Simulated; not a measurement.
# GeP, a composed functional: a self-consistent calculation at fixed positions

Program: an electronic-structure code (development build), plane waves with its own PAW datasets. The cell is a known structure type with other elements put in, at an estimated volume. It was generated, and needn't be a real material.

## Input

Lengths are in Å, energies in eV and positions fractional. Keys for the starting density, mixing and convergence are left out.

```yaml
crystal:
  lattice:
    - [0.0, 2.64419, 2.64419]
    - [2.64419, 0.0, 2.64419]
    - [2.64419, 2.64419, 0.0]
  atoms:
    - { symbol: Ge, position: [0.0, 0.0, 0.0] }
    - { symbol: P, position: [0.5, 0.5, 0.5] }
kpoints:
  mp_grid: { grid: [4, 4, 4], shift: [0, 0, 0] }
magnetization:
  spin_polarized: false
scf:
  occupations: { method: fermi_dirac }
hamiltonian:
  pseudopotentials: { kind: paw }
  xc:
    exchange: pbe
    correlation: pbe
    exx: { coeff: 0.146, omega: 0.185 }
basis:
  ecutwfc: 420
```

## Result

The hybrid ran on the mesh above. Its free energy and density were then corrected to a 6×6×6 mesh, by adding the change that a PBE run showed between the two meshes.

- Free energy: -5051.1100 eV per cell, -2525.5550 eV per atom (its zero depends on the PAW datasets)
- Valence electrons: 19
- k-points at the start of the run: 8
- Spin: not polarised

Electrons near each atom are the smooth valence density's integral over a sphere (radii in Å: Ge 1.40, P 1.39). The spheres may overlap, only waves up to 11 Å⁻¹ are summed, and the values aren't ionic charges.

| Atom | Electrons |
|---|---|
| Ge 1 | 12.85 |
| P 2 | 4.44 |

Long-wave Fourier components of the smooth valence density, as the integral over the cell of the density times exp(-iG·r), in electrons:

| h k l | d, Å | Re | Im |
|---|---|---|---|
| 0 1 0 | 3.053 | 7.88 | 0.00 |
| 1 0 0 | 3.053 | 7.88 | 0.00 |
| 1 1 1 | 3.053 | 7.88 | 0.00 |
| 0 0 1 | 3.053 | 7.88 | 0.00 |
| 0 1 1 | 2.644 | 10.1 | 0.00 |
| 1 0 1 | 2.644 | 10.1 | 0.00 |
| 1 1 0 | 2.644 | 10.1 | 0.00 |
| 1 -1 0 | 1.870 | 7.01 | 0.00 |
| 1 2 1 | 1.870 | 7.01 | 0.00 |
| 2 1 1 | 1.870 | 7.01 | 0.00 |
| 0 1 -1 | 1.870 | 7.01 | 0.00 |
| 1 0 -1 | 1.870 | 7.01 | 0.00 |
| 1 1 2 | 1.870 | 7.01 | 0.00 |
| 0 2 1 | 1.595 | 6.14 | 0.00 |

This state isn't known to be the ground state.
